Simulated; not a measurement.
# Y2As4Cu2P, PBE: a self-consistent calculation at fixed positions

Program: an electronic-structure code (development build), plane waves with its own PAW datasets. The cell is a crystal's, with a point defect. It was generated, and needn't be a real material.

## Input

Lengths are in Å, energies in eV and positions fractional. Keys for the starting density, mixing and convergence are left out.

```yaml
crystal:
  lattice:
    - [4.009113, -0.026294, -0.00884]
    - [-0.026294, 3.923467, 0.01465]
    - [-0.022467, 0.037232, 9.797848]
  atoms:
    - { symbol: "Y", position: [0.26706, 0.271969, 0.237629] }
    - { symbol: "Y", position: [0.74746, 0.768795, 0.766598] }
    - { symbol: As, position: [0.748816, 0.248395, 0.997105] }
    - { symbol: As, position: [0.252835, 0.7249, 0.002718] }
    - { symbol: As, position: [0.749717, 0.744972, 0.32963] }
    - { symbol: As, position: [0.283139, 0.242187, 0.651078] }
    - { symbol: Cu, position: [0.743851, 0.257599, 0.49457] }
    - { symbol: Cu, position: [0.274978, 0.748221, 0.492224] }
    - { symbol: P, position: [0.772832, 0.801488, 0.12307] }
kpoints:
  mp_grid: { grid: [5, 5, 2], shift: [0.5, 0.0, 0.0] }
magnetization:
  spin_polarized: false
scf:
  occupations: { method: fermi_dirac, width: 0.1265 }
  lower_state_search: "off"
hamiltonian:
  pseudopotentials: { kind: paw }
  xc: pbe
basis:
  ecutwfc: 420
```

## Result

- Free energy: -41129.2171 eV per cell, -4569.9130 eV per atom (its zero depends on the PAW datasets)
- Energy extrapolated to zero smearing: -41129.1208 eV per cell
- Valence electrons: 125
- k-points at the start of the run: 26
- Spin: not polarised

Electrons near each atom are the smooth valence density's integral over a sphere (radii in Å: Y 1.40, As 1.40, Cu 1.40, P 1.39). The spheres may overlap, only waves up to 11 Å⁻¹ are summed, and the values aren't ionic charges.

| Atom | Electrons |
|---|---|
| Y 1 | 9.03 |
| Y 2 | 8.90 |
| As 3 | 14.45 |
| As 4 | 14.37 |
| As 5 | 14.74 |
| As 6 | 14.28 |
| Cu 7 | 18.64 |
| Cu 8 | 18.63 |
| P 9 | 5.67 |

Long-wave Fourier components of the smooth valence density, as its integral over the cell times exp(-iG·r), in electrons:

| h k l | d, Å | Re | Im |
|---|---|---|---|
| 0 0 1 | 9.798 | -18.3 | -5.60 |
| 0 0 2 | 4.899 | 32.7 | -1.52 |
| 1 0 0 | 4.009 | -6.41 | 3.18 |
| 0 1 0 | 3.923 | -1.72 | 2.42 |
| 1 0 -1 | 3.716 | -2.89 | 4.26 |
| 1 0 1 | 3.704 | 11.7 | 1.40 |
| 0 1 1 | 3.651 | 8.42 | 4.83 |
| 0 1 -1 | 3.633 | -9.02 | 0.95 |
| 0 0 3 | 3.266 | 7.45 | -1.33 |
| 1 0 -2 | 3.109 | 16.9 | -3.59 |
| 1 0 2 | 3.096 | -20.3 | -0.49 |
| 0 1 2 | 3.073 | -20.4 | -3.37 |
| 0 1 -2 | 3.051 | 15.9 | -1.19 |
| 1 -1 0 | 2.823 | -17.0 | 1.21 |

This state isn't known to be the ground state.
